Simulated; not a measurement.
# Au2Yb2Sb2, a composed functional: a self-consistent calculation at fixed positions

Program: an electronic-structure code (development build), plane waves with its own PAW datasets. The cell is strained, with displaced atoms. It was generated, and needn't be a real material.

## Input

Lengths are in Å, energies in eV and positions fractional. Keys for the starting density, mixing and convergence are left out.

```yaml
crystal:
  lattice:
    - [4.604332, 0.055751, 0.079504]
    - [-2.253884, 3.968948, -0.087531]
    - [0.132505, -0.09195, 7.731733]
  atoms:
    - { symbol: Au, position: [0.262771, 0.635191, 0.057955] }
    - { symbol: Au, position: [0.670802, 0.410714, 0.52359] }
    - { symbol: Yb, position: [0.93117, 0.946018, 0.267724], spin: 1.0 }
    - { symbol: Yb, position: [0.955188, 0.936355, 0.708021], spin: 1.0 }
    - { symbol: Sb, position: [0.307413, 0.627536, 0.485023] }
    - { symbol: Sb, position: [0.659912, 0.344461, 0.961662] }
kpoints:
  mp_grid: { grid: [3, 3, 1], shift: [0, 0, 0] }
magnetization:
  spin_polarized: true
scf:
  occupations: { method: fermi_dirac }
hamiltonian:
  pseudopotentials: { kind: paw }
  xc: { preset: r2scan0, exx: 0.176 }
basis:
  ecutwfc: 500
```

## Result

The hybrid ran on the mesh above. Its free energy and density were then corrected to a 5×5×3 mesh, by adding the change that an r2SCAN run showed between the two meshes.

- Free energy: -66928.3825 eV per cell, -11154.7304 eV per atom (its zero depends on the PAW datasets)
- Valence electrons: 116
- k-points at the start of the run: 5
- Spin: collinear, with every site's spin moment under 0.01 μB

Electrons near each atom are the smooth valence density's integral over a sphere (radii in Å: Au 1.40, Yb 1.40, Sb 1.40). The spheres may overlap, only waves up to 11 Å⁻¹ are summed, and the values aren't ionic charges.

| Atom | Electrons |
|---|---|
| Au 1 | 17.97 |
| Au 2 | 18.27 |
| Yb 3 | 22.13 |
| Yb 4 | 22.24 |
| Sb 5 | 13.53 |
| Sb 6 | 13.23 |

Long-wave Fourier components of the smooth valence density, as the integral over the cell of the density times exp(-iG·r), in electrons:

| h k l | d, Å | Re | Im |
|---|---|---|---|
| 0 0 1 | 7.727 | -9.53 | -2.33 |
| 1 0 0 | 4.031 | 17.8 | 10.5 |
| 0 1 0 | 3.995 | -0.02 | 15.8 |
| 1 -1 0 | 3.945 | 17.8 | -4.57 |
| 0 0 2 | 3.863 | 9.38 | -11.9 |
| 1 0 1 | 3.601 | -9.62 | -9.69 |
| 0 1 -1 | 3.585 | -8.33 | -1.46 |
| 1 -1 1 | 3.575 | -2.00 | 6.52 |
| 1 0 -1 | 3.547 | 3.99 | -7.45 |
| 0 1 1 | 3.514 | 4.69 | -1.63 |
| 1 -1 -1 | 3.455 | -26.0 | 2.33 |
| 1 -1 2 | 2.820 | -39.1 | -5.20 |
| 1 0 2 | 2.815 | -45.5 | -15.8 |
| 0 1 -2 | 2.812 | -59.3 | -10.3 |

This state isn't known to be the ground state.
